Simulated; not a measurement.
# ScSnPd2, PBEsol with spin-orbit coupling: a self-consistent calculation at fixed positions

Program: an electronic-structure code (development build), plane waves with its own PAW datasets. The cell is a known structure type with other elements put in, at an estimated volume. It was generated, and needn't be a real material.

## Input

Lengths are in Å, energies in eV and positions fractional. Keys for the starting density, mixing and convergence are left out.

```yaml
crystal:
  lattice:
    - [0.0, 3.27538986, 3.27538986]
    - [3.27538986, 0.0, 3.27538986]
    - [3.27538986, 3.27538986, 0.0]
  atoms:
    - { symbol: Sc, position: [0.5, 0.5, 0.5] }
    - { symbol: Sn, position: [0.0, 0.0, 0.0] }
    - { symbol: Pd, position: [0.25, 0.25, 0.25], spin: 1, spin_axis: [0.70711, 0.70711, 0.0] }
    - { symbol: Pd, position: [0.75, 0.75, 0.75], spin: 1, spin_axis: [0.70711, 0.70711, 0.0] }
kpoints:
  mp_grid: { grid: [5, 5, 5], shift: [0.0, 0.0, 0.0] }
magnetization:
  noncollinear: true
  spin_orbit: true
scf:
  occupations: { method: gaussian, width: 0.2886 }
hamiltonian:
  pseudopotentials: { kind: paw_fr }
  xc: pbesol
basis:
  ecutwfc: 420
```

## Result

- Free energy: -21884.2759 eV per cell, -5471.0690 eV per atom (its zero depends on the PAW datasets)
- Energy extrapolated to zero smearing: -21884.2292 eV per cell
- Valence electrons: 61
- k-points at the start of the run: 27
- Spin: spinor wavefunctions, with every site's spin moment under 0.01 μB

Electrons near each atom are the smooth valence density's integral over a sphere (radii in Å: Sc 1.40, Sn 1.40, Pd 1.40). The spheres may overlap, only waves up to 11 Å⁻¹ are summed, and the values aren't ionic charges.

| Atom | Electrons |
|---|---|
| Sc 1 | 9.59 |
| Sn 2 | 12.37 |
| Pd 3 | 17.38 |
| Pd 4 | 17.38 |

Long-wave Fourier components of the smooth valence density, as its integral over the cell times exp(-iG·r), in electrons:

| h k l | d, Å | Re | Im |
|---|---|---|---|
| 0 0 1 | 3.782 | 2.21 | 0.00 |
| 0 1 0 | 3.782 | 2.21 | 0.00 |
| 1 0 0 | 3.782 | 2.21 | 0.00 |
| 1 1 1 | 3.782 | 2.21 | 0.00 |
| 0 1 1 | 3.275 | -9.38 | 0.00 |
| 1 0 1 | 3.275 | -9.38 | 0.00 |
| 1 1 0 | 3.275 | -9.38 | 0.00 |
| 1 1 2 | 2.316 | 29.1 | 0.00 |
| 1 -1 0 | 2.316 | 29.1 | 0.00 |
| 0 1 -1 | 2.316 | 29.1 | 0.00 |
| 1 0 -1 | 2.316 | 29.1 | 0.00 |
| 1 2 1 | 2.316 | 29.1 | 0.00 |
| 2 1 1 | 2.316 | 29.1 | 0.00 |
| 0 2 1 | 1.975 | 1.13 | 0.00 |

This state isn't known to be the ground state.
